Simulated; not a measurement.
# O7Be6Sr2, PBE: a self-consistent calculation at fixed positions

Program: an electronic-structure code (development build), plane waves with its own PAW datasets. The cell is a crystal's, with a point defect. It was generated, and needn't be a real material.

## Input

Lengths are in Å, energies in eV and positions fractional. Keys for the starting density, mixing and convergence are left out.

```yaml
crystal:
  lattice:
    - [4.673779, -0.019894, 0.121927]
    - [-2.354119, 4.186116, -0.019039]
    - [0.236899, 0.094059, 9.036917]
  atoms:
    - { symbol: O, position: [0.657271, 0.33744, 0.243976] }
    - { symbol: Be, position: [0.993334, 0.013036, 0.004314] }
    - { symbol: Be, position: [0.986086, 0.000319, 0.497175] }
    - { symbol: O, position: [0.663006, 0.009557, 0.998892] }
    - { symbol: O, position: [0.324929, 0.330587, 0.506815] }
    - { symbol: O, position: [0.994279, 0.672404, 0.003001] }
    - { symbol: O, position: [0.67629, 0.99332, 0.492311] }
    - { symbol: O, position: [0.337605, 0.345866, 0.004202] }
    - { symbol: O, position: [0.005508, 0.665561, 0.501202] }
    - { symbol: Sr, position: [0.32358, 0.646799, 0.249809] }
    - { symbol: Sr, position: [0.659626, 0.340346, 0.742251] }
    - { symbol: Be, position: [0.328274, 0.668598, 0.567109] }
    - { symbol: Be, position: [0.326101, 0.656882, 0.932408] }
    - { symbol: Be, position: [0.680772, 0.338364, 0.061817] }
    - { symbol: Be, position: [0.671927, 0.342304, 0.425221] }
kpoints:
  mp_grid: { grid: [5, 4, 2], shift: [0.0, 0.5, 0.0] }
magnetization:
  spin_polarized: false
scf:
  occupations: { method: fermi_dirac }
  lower_state_search: "off"
hamiltonian:
  pseudopotentials: { kind: paw }
  xc: pbe
basis:
  ecutwfc: 420
```

## Result

- Free energy: -11636.1966 eV per cell, -775.7464 eV per atom (its zero depends on the PAW datasets)
- Energy extrapolated to zero smearing: -11636.1962 eV per cell
- Valence electrons: 74
- k-points at the start of the run: 20
- Spin: not polarised

Electrons near each atom are the smooth valence density's integral over a sphere (radii in Å: O 0.95, Be 1.31, Sr 1.40). The spheres may overlap, only waves up to 11 Å⁻¹ are summed, and the values aren't ionic charges.

| Atom | Electrons |
|---|---|
| O 1 | 5.75 |
| Be 2 | 4.11 |
| Be 3 | 4.63 |
| O 4 | 5.84 |
| O 5 | 5.82 |
| O 6 | 5.83 |
| O 7 | 5.86 |
| O 8 | 5.82 |
| O 9 | 5.82 |
| Sr 10 | 8.04 |
| Sr 11 | 8.05 |
| Be 12 | 3.31 |
| Be 13 | 3.15 |
| Be 14 | 4.31 |
| Be 15 | 3.57 |

Long-wave Fourier components of the smooth valence density, as its integral over the cell times exp(-iG·r), in electrons:

| h k l | d, Å | Re | Im |
|---|---|---|---|
| 0 0 1 | 9.026 | -0.12 | -6.08 |
| 0 0 2 | 4.513 | 18.3 | -1.44 |
| 0 1 0 | 4.175 | -10.6 | -4.57 |
| 1 -1 0 | 4.091 | -7.72 | -4.09 |
| 1 0 0 | 4.059 | -8.83 | 4.11 |
| 0 1 1 | 3.820 | 3.82 | 2.60 |
| 1 0 1 | 3.782 | -4.87 | 2.50 |
| 1 -1 1 | 3.777 | 4.33 | 1.87 |
| 0 1 -1 | 3.760 | -4.24 | -2.99 |
| 1 -1 -1 | 3.677 | -4.87 | -2.93 |
| 1 0 -1 | 3.627 | 3.36 | -1.89 |
| 1 0 2 | 3.105 | 7.86 | -3.12 |
| 0 1 2 | 3.097 | 7.33 | 5.48 |
| 1 -1 2 | 3.087 | 5.53 | 4.22 |

This state isn't known to be the ground state.
